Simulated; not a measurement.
# B2U, a composed functional: a self-consistent calculation at fixed positions

Program: an electronic-structure code (development build), plane waves with its own PAW datasets. The cell is a known structure type with other elements put in, at an estimated volume. It was generated, and needn't be a real material.

## Input

Lengths are in Å, energies in eV and positions fractional. Keys for the starting density, mixing and convergence are left out.

```yaml
crystal:
  lattice:
    - [1.603186, 2.7768, 0.0]
    - [-1.603186, 2.7768, 0.0]
    - [0.0, 0.0, 4.026961]
  atoms:
    - { symbol: B, position: [0.3333, 0.3334, 0.5] }
    - { symbol: B, position: [0.6666, 0.6667, 0.5] }
    - { symbol: U, position: [0.0, 0.0, 0.0] }
kpoints:
  mp_grid: { grid: [4, 4, 3], shift: [0, 0, 0] }
magnetization:
  spin_polarized: false
scf:
  occupations: { method: fermi_dirac, width: 0.0658 }
hamiltonian:
  pseudopotentials: { kind: paw }
  xc:
    exchange: pbe
    correlation: pbe
    exx: { coeff: 0.236, omega: 0.221 }
basis:
  ecutwfc: 420
```

## Result

The hybrid ran on the mesh above. Its free energy and density were then corrected to a 6×6×5 mesh, by adding the change that a PBE run showed between the two meshes.

- Free energy: -14403.3232 eV per cell, -4801.1077 eV per atom (its zero depends on the PAW datasets)
- Valence electrons: 20
- k-points at the start of the run: 14
- Spin: not polarised

Electrons near each atom are the smooth valence density's integral over a sphere (radii in Å: B 1.15, U 1.40). The spheres may overlap, only waves up to 11 Å⁻¹ are summed, and the values aren't ionic charges.

| Atom | Electrons |
|---|---|
| B 1 | 3.11 |
| B 2 | 3.11 |
| U 3 | 11.02 |

Long-wave Fourier components of the smooth valence density, as the integral over the cell of the density times exp(-iG·r), in electrons:

| h k l | d, Å | Re | Im |
|---|---|---|---|
| 0 0 1 | 4.027 | 4.08 | 0.00 |
| 1 1 0 | 2.777 | 3.30 | 0.00 |
| 0 1 0 | 2.777 | 3.30 | 0.00 |
| 1 0 0 | 2.777 | 3.30 | 0.00 |
| 1 1 1 | 2.286 | 3.61 | 0.00 |
| 1 1 -1 | 2.286 | 3.61 | 0.00 |
| 0 1 1 | 2.286 | 3.61 | 0.00 |
| 0 1 -1 | 2.286 | 3.61 | 0.00 |
| 1 0 1 | 2.286 | 3.61 | 0.00 |
| 1 0 -1 | 2.286 | 3.61 | 0.00 |
| 0 0 2 | 2.014 | 2.85 | 0.00 |
| 1 1 2 | 1.630 | 0.48 | 0.00 |
| 1 1 -2 | 1.630 | 0.48 | 0.00 |
| 0 1 2 | 1.630 | 0.48 | 0.00 |

This state isn't known to be the ground state.
